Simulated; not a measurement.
# CsCd4Ir3, PBE +U with spin-orbit coupling: a self-consistent calculation at fixed positions

Program: an electronic-structure code (development build), plane waves with its own PAW datasets. The cell is a known structure type with other elements put in, at an estimated volume. It was generated, and needn't be a real material.

## Input

Lengths are in Å, energies in eV and positions fractional. Keys for the starting density, mixing and convergence are left out.

```yaml
crystal:
  lattice:
    - [4.390063, 0.0, 0.0]
    - [0.0, 4.390063, 0.0]
    - [0.0, 0.0, 10.525808]
  atoms:
    - { symbol: Cs, position: [0.0, 0.0, 0.5] }
    - { symbol: Cd, position: [0.0, 0.5, 0.16323] }
    - { symbol: Cd, position: [0.5, 0.0, 0.16323] }
    - { symbol: Cd, position: [0.0, 0.5, 0.83677] }
    - { symbol: Cd, position: [0.5, 0.0, 0.83677] }
    - { symbol: Ir, position: [0.5, 0.5, 0.3015], spin: 1, spin_axis: [0.0, 0.0, 1.0] }
    - { symbol: Ir, position: [0.5, 0.5, 0.6985], spin: 1, spin_axis: [0.0, 0.0, 1.0] }
    - { symbol: Ir, position: [0.0, 0.0, 0.0], spin: 1, spin_axis: [0.0, 0.0, 1.0] }
kpoints:
  mp_grid: { grid: [4, 4, 2], shift: [0.0, 0.0, 0.5] }
magnetization:
  noncollinear: true
  spin_orbit: true
scf:
  occupations: { method: fermi_dirac, width: 0.0101 }
hamiltonian:
  pseudopotentials: { kind: paw_fr }
  xc: pbe
  hubbard:
    projectors: all-electron-ortho-atomic
    sites: [{ species: Ir, l: d, u_eff: 1.84 }]
basis:
  ecutwfc: 420
```

## Result

- Free energy: -74596.5579 eV per cell, -9324.5697 eV per atom (its zero depends on the PAW datasets)
- Energy extrapolated to zero smearing: -74596.5577 eV per cell
- Valence electrons: 140
- k-points at the start of the run: 32 (the crystal's symmetry wasn't imposed)
- Spin: spinor wavefunctions
- Total spin moment of the cell: about (0.0, 0.0, 0.0) μB

Electrons near each atom are the smooth valence density's integral over a sphere (radii in Å: Cs 1.40, Cd 1.40, Ir 1.40). The spheres may overlap, only waves up to 11 Å⁻¹ are summed, and the values aren't ionic charges. The spin moments are the program's own, under a smooth weight round each atom that overlaps its neighbours', so an atom can show some of a neighbour's spin and they needn't add up to the total.

| Atom | Electrons | Spin moment (x, y, z), μB |
|---|---|---|
| Cs 1 | 6.68 | 0.00, 0.00, 0.00 |
| Cd 2 | 18.89 | 0.00, 0.00, 0.00 |
| Cd 3 | 18.89 | 0.00, 0.00, 0.00 |
| Cd 4 | 18.89 | 0.00, 0.00, 0.00 |
| Cd 5 | 18.89 | 0.00, 0.00, 0.00 |
| Ir 6 | 15.89 | 0.00, 0.00, 0.07 |
| Ir 7 | 15.89 | 0.00, 0.00, -0.07 |
| Ir 8 | 15.93 | 0.00, 0.00, 0.00 |

Eigenvalues of the Hubbard occupation matrices (spin and orbital together):

- Ir 6 5d: 0.55 0.78 0.87 0.89 0.89 0.89 0.95 0.95 0.95 0.96
- Ir 7 5d: 0.55 0.78 0.87 0.89 0.89 0.89 0.95 0.95 0.95 0.96
- Ir 8 5d: 0.80 0.80 0.85 0.85 0.86 0.86 0.94 0.94 0.95 0.95

Long-wave Fourier components of the smooth valence density, as its integral over the cell times exp(-iG·r), in electrons:

| h k l | d, Å | Re | Im |
|---|---|---|---|
| 0 0 1 | 10.526 | 37.8 | 0.00 |
| 0 0 2 | 5.263 | -34.5 | 0.00 |
| 0 1 0 | 4.390 | -8.02 | 0.00 |
| 1 0 0 | 4.390 | -8.02 | 0.00 |
| 0 1 1 | 4.052 | 15.8 | 0.00 |
| 0 1 -1 | 4.052 | 15.8 | 0.00 |
| 1 0 1 | 4.052 | 15.8 | 0.00 |
| 1 0 -1 | 4.052 | 15.8 | 0.00 |
| 0 0 3 | 3.509 | -32.5 | 0.00 |
| 0 1 2 | 3.371 | 32.6 | 0.00 |
| 0 1 -2 | 3.371 | 32.6 | 0.00 |
| 1 0 2 | 3.371 | 32.6 | 0.00 |
| 1 0 -2 | 3.371 | 32.6 | 0.00 |
| 1 1 0 | 3.104 | -20.7 | 0.00 |

This state isn't known to be the ground state.
